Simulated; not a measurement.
# Zn2AuCu, PBE0: a self-consistent calculation at fixed positions

Program: an electronic-structure code (development build), plane waves with its own PAW datasets. The cell is strained, with displaced atoms. It was generated, and needn't be a real material.

## Input

Lengths are in Å, energies in eV and positions fractional. Keys for the starting density, mixing and convergence are left out.

```yaml
crystal:
  lattice:
    - [-0.05294, 3.155795, 3.040664]
    - [3.100777, -0.033426, 3.021149]
    - [3.062521, 3.098025, 0.00483]
  atoms:
    - { symbol: Zn, position: [0.250707, 0.333036, 0.259427] }
    - { symbol: Zn, position: [0.762437, 0.739868, 0.732117] }
    - { symbol: Au, position: [0.985885, 0.073838, 0.963003] }
    - { symbol: Cu, position: [0.605969, 0.567176, 0.400827] }
kpoints:
  mp_grid: { grid: [3, 3, 3], shift: [0, 0, 0] }
magnetization:
  spin_polarized: false
scf:
  occupations: { method: fermi_dirac, width: 0.0266 }
hamiltonian:
  pseudopotentials: { kind: paw }
  xc: pbe0
basis:
  ecutwfc: 420
```

## Result

The hybrid ran on the mesh above. Its free energy and density were then corrected to a 5×5×5 mesh, by adding the change that a PBE run showed between the two meshes.

- Free energy: -26411.9267 eV per cell, -6602.9817 eV per atom (its zero depends on the PAW datasets)
- Valence electrons: 62
- k-points at the start of the run: 14
- Spin: not polarised

Electrons near each atom are the smooth valence density's integral over a sphere (radii in Å: Zn 1.40, Au 1.40, Cu 1.40). The spheres may overlap, only waves up to 11 Å⁻¹ are summed, and the values aren't ionic charges.

| Atom | Electrons |
|---|---|
| Zn 1 | 11.44 |
| Zn 2 | 11.51 |
| Au 3 | 18.04 |
| Cu 4 | 18.65 |

Long-wave Fourier components of the smooth valence density, as its integral over the cell times exp(-iG·r), in electrons:

| h k l | d, Å | Re | Im |
|---|---|---|---|
| 1 0 0 | 3.620 | 1.79 | 10.9 |
| 0 1 0 | 3.589 | -7.49 | 1.61 |
| 1 1 1 | 3.540 | 5.20 | 3.64 |
| 0 0 1 | 3.533 | -1.28 | -6.09 |
| 1 0 1 | 3.143 | 9.18 | 3.48 |
| 0 1 1 | 3.107 | 10.7 | 3.43 |
| 1 1 0 | 3.028 | 1.94 | -13.0 |
| 1 -1 0 | 2.242 | 32.2 | 3.84 |
| 2 1 1 | 2.189 | 25.8 | -15.2 |
| 1 1 2 | 2.178 | 32.1 | -0.06 |
| 1 0 -1 | 2.174 | 24.8 | -13.7 |
| 0 1 -1 | 2.172 | 25.1 | -19.0 |
| 1 2 1 | 2.164 | 23.9 | -18.9 |
| 2 0 1 | 1.907 | -2.30 | 9.73 |

This state isn't known to be the ground state.
